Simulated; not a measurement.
# Li4V4O12, PBE +U: a self-consistent calculation at fixed positions

Program: an electronic-structure code (development build), plane waves with its own PAW datasets. The cell is a known structure type with other elements put in, at an estimated volume. It was generated, and needn't be a real material.

## Input

Lengths are in Å, energies in eV and positions fractional. Keys for the starting density, mixing and convergence are left out.

```yaml
crystal:
  lattice:
    - [0.0, 8.8600475, 0.0]
    - [-2.55767587, 1.47667756, 4.50307116]
    - [2.55767587, 1.47667756, 4.50307116]
  atoms:
    - { symbol: Li, position: [0.35625, 0.93125, 0.93125] }
    - { symbol: Li, position: [0.85625, 0.43125, 0.43125] }
    - { symbol: Li, position: [0.10625, 0.68125, 0.68125] }
    - { symbol: Li, position: [0.60625, 0.18125, 0.18125] }
    - { symbol: V, position: [0.4936, 0.5192, 0.5192] }
    - { symbol: V, position: [0.9936, 0.0192, 0.0192] }
    - { symbol: V, position: [0.2436, 0.2692, 0.2692] }
    - { symbol: V, position: [0.7436, 0.7692, 0.7692] }
    - { symbol: O, position: [0.1268, 0.2358, 0.0141] }
    - { symbol: O, position: [0.6268, 0.7358, 0.5141] }
    - { symbol: O, position: [0.3187, 0.8222, 0.4277] }
    - { symbol: O, position: [0.8187, 0.3222, 0.9277] }
    - { symbol: O, position: [0.42955, 0.31685, 0.93305] }
    - { symbol: O, position: [0.92955, 0.81685, 0.43305] }
    - { symbol: O, position: [0.17955, 0.68305, 0.06685] }
    - { symbol: O, position: [0.67955, 0.18305, 0.56685] }
    - { symbol: O, position: [0.3768, 0.2641, 0.4858] }
    - { symbol: O, position: [0.8768, 0.7641, 0.9858] }
    - { symbol: O, position: [0.0687, 0.1777, 0.5722] }
    - { symbol: O, position: [0.5687, 0.6777, 0.0722] }
kpoints:
  mp_grid: { grid: [2, 4, 4], shift: [0.5, 0.0, 0.0] }
magnetization:
  spin_polarized: true
scf:
  occupations: { method: fermi_dirac }
hamiltonian:
  pseudopotentials: { kind: paw }
  xc: pbe
  hubbard:
    projectors: all-electron-ortho-atomic
    sites: [{ species: V, l: d, u_eff: 3.69 }]
basis:
  ecutwfc: 420
```

## Result

- Free energy: -19276.0270 eV per cell, -963.8013 eV per atom (its zero depends on the PAW datasets)
- Energy extrapolated to zero smearing: -19276.0262 eV per cell
- Valence electrons: 136
- k-points at the start of the run: 10
- Spin: collinear, with every site's spin moment under 0.01 μB

Electrons near each atom are the smooth valence density's integral over a sphere (radii in Å: Li 1.40, V 1.40, O 0.95). The spheres may overlap, only waves up to 11 Å⁻¹ are summed, and the values aren't ionic charges.

| Atom | Electrons |
|---|---|
| Li 1 | 3.10 |
| Li 2 | 3.10 |
| Li 3 | 3.10 |
| Li 4 | 3.10 |
| V 5 | 13.16 |
| V 6 | 13.16 |
| V 7 | 13.16 |
| V 8 | 13.16 |
| O 9 | 5.66 |
| O 10 | 5.66 |
| O 11 | 5.66 |
| O 12 | 5.66 |
| O 13 | 5.66 |
| O 14 | 5.66 |
| O 15 | 5.66 |
| O 16 | 5.66 |
| O 17 | 5.66 |
| O 18 | 5.66 |
| O 19 | 5.66 |
| O 20 | 5.66 |

Long-wave Fourier components of the smooth valence density, as the integral over the cell of the density times exp(-iG·r), in electrons:

| h k l | d, Å | Re | Im |
|---|---|---|---|
| 2 1 1 | 3.704 | 39.5 | -1.44 |
| 1 0 -1 | 3.704 | 39.5 | 1.44 |
| 1 -1 0 | 3.704 | 39.5 | 1.44 |
| 1 1 2 | 2.686 | 23.3 | -14.6 |
| 1 2 1 | 2.686 | 23.3 | -14.6 |
| 2 -1 -1 | 2.686 | 23.3 | 14.6 |
| 0 1 -1 | 2.558 | 13.7 | 0.00 |
| 3 0 1 | 2.558 | 13.7 | 0.00 |
| 3 1 0 | 2.558 | 13.7 | 0.00 |
| 0 2 2 | 2.252 | -20.5 | -5.66 |
| 3 1 2 | 2.224 | -31.2 | -0.09 |
| 3 2 1 | 2.224 | 31.2 | 0.09 |
| 0 0 2 | 2.224 | 31.2 | 0.09 |
| 0 2 0 | 2.224 | -31.2 | -0.09 |

This state isn't known to be the ground state.
